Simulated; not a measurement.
# C4F3H5, a composed functional: a self-consistent calculation at fixed positions

Program: an electronic-structure code (development build), plane waves with its own PAW datasets. The system is an isolated atom, molecule or cluster in a periodic box.

## Input

Lengths are in Å, energies in eV and positions fractional. Keys for the starting density, mixing and convergence are left out.

```yaml
crystal:
  lattice:
    - [14.787669, 0.0, 0.0]
    - [0.0, 15.582597, 0.0]
    - [0.0, 0.0, 15.512843]
  atoms:
    - { symbol: C, position: [0.466509538, 0.469889939, 0.499881801] }
    - { symbol: C, position: [0.440322468, 0.420545835, 0.577410078] }
    - { symbol: C, position: [0.53762575, 0.525573107, 0.493808558] }
    - { symbol: C, position: [0.559424435, 0.582301045, 0.422861989] }
    - { symbol: F, position: [0.412177253, 0.481620143, 0.427688828] }
    - { symbol: H, position: [0.488330996, 0.357833558, 0.575665667] }
    - { symbol: H, position: [0.377069306, 0.405425508, 0.581918174] }
    - { symbol: H, position: [0.457237012, 0.456288024, 0.640557436] }
    - { symbol: H, position: [0.587863925, 0.526861703, 0.552254763] }
    - { symbol: H, position: [0.622930694, 0.62300415, 0.436178056] }
    - { symbol: F, position: [0.561483543, 0.535860365, 0.359442564] }
    - { symbol: F, position: [0.496010758, 0.642166442, 0.416056797] }
kpoints:
  mp_grid: { grid: [1, 1, 1], shift: [0.0, 0.0, 0.0] }
magnetization:
  spin_polarized: false
scf:
  occupations: { method: fixed }
  lower_state_search: "off"
hamiltonian:
  pseudopotentials: { kind: paw }
  xc: { exchange: { b88: 0.67, rpbe: 0.33 }, correlation: lyp }
basis:
  ecutwfc: 420
```

## Result

- Free energy: -3517.1131 eV per cell, -293.0928 eV per atom (its zero depends on the PAW datasets)
- Valence electrons: 42
- k-points at the start of the run: 1
- Spin: not polarised

Electrons near each atom are the smooth valence density's integral over a sphere (radii in Å: C 1.06, F 0.96, H 0.66). The spheres may overlap, only waves up to 11 Å⁻¹ are summed, and the values aren't ionic charges.

| Atom | Electrons |
|---|---|
| C 1 | 4.77 |
| C 2 | 4.64 |
| C 3 | 4.65 |
| C 4 | 6.07 |
| F 5 | 6.79 |
| H 6 | 0.75 |
| H 7 | 1.05 |
| H 8 | 0.80 |
| H 9 | 0.79 |
| H 10 | 0.84 |
| F 11 | 7.02 |
| F 12 | 6.89 |

Long-wave Fourier components of the smooth valence density, as its integral over the cell times exp(-iG·r), in electrons:

| h k l | d, Å | Re | Im |
|---|---|---|---|
| 0 1 0 | 15.583 | -36.5 | 5.44 |
| 0 0 1 | 15.513 | -35.5 | -10.6 |
| 1 0 0 | 14.788 | -38.3 | -1.00 |
| 0 1 1 | 10.994 | 37.1 | 4.81 |
| 0 1 -1 | 10.994 | 24.5 | -13.5 |
| 1 1 0 | 10.726 | 29.7 | -4.33 |
| 1 -1 0 | 10.726 | 36.7 | 6.34 |
| 1 0 1 | 10.704 | 34.6 | 11.1 |
| 1 0 -1 | 10.704 | 30.1 | -8.25 |
| 1 1 1 | 8.823 | -32.9 | -5.01 |
| 1 1 -1 | 8.823 | -17.2 | 10.7 |
| 1 -1 1 | 8.823 | -26.9 | -14.5 |
| 1 -1 -1 | 8.823 | -34.9 | 3.05 |
| 0 2 0 | 7.791 | 23.7 | -6.81 |

This state isn't known to be the ground state.
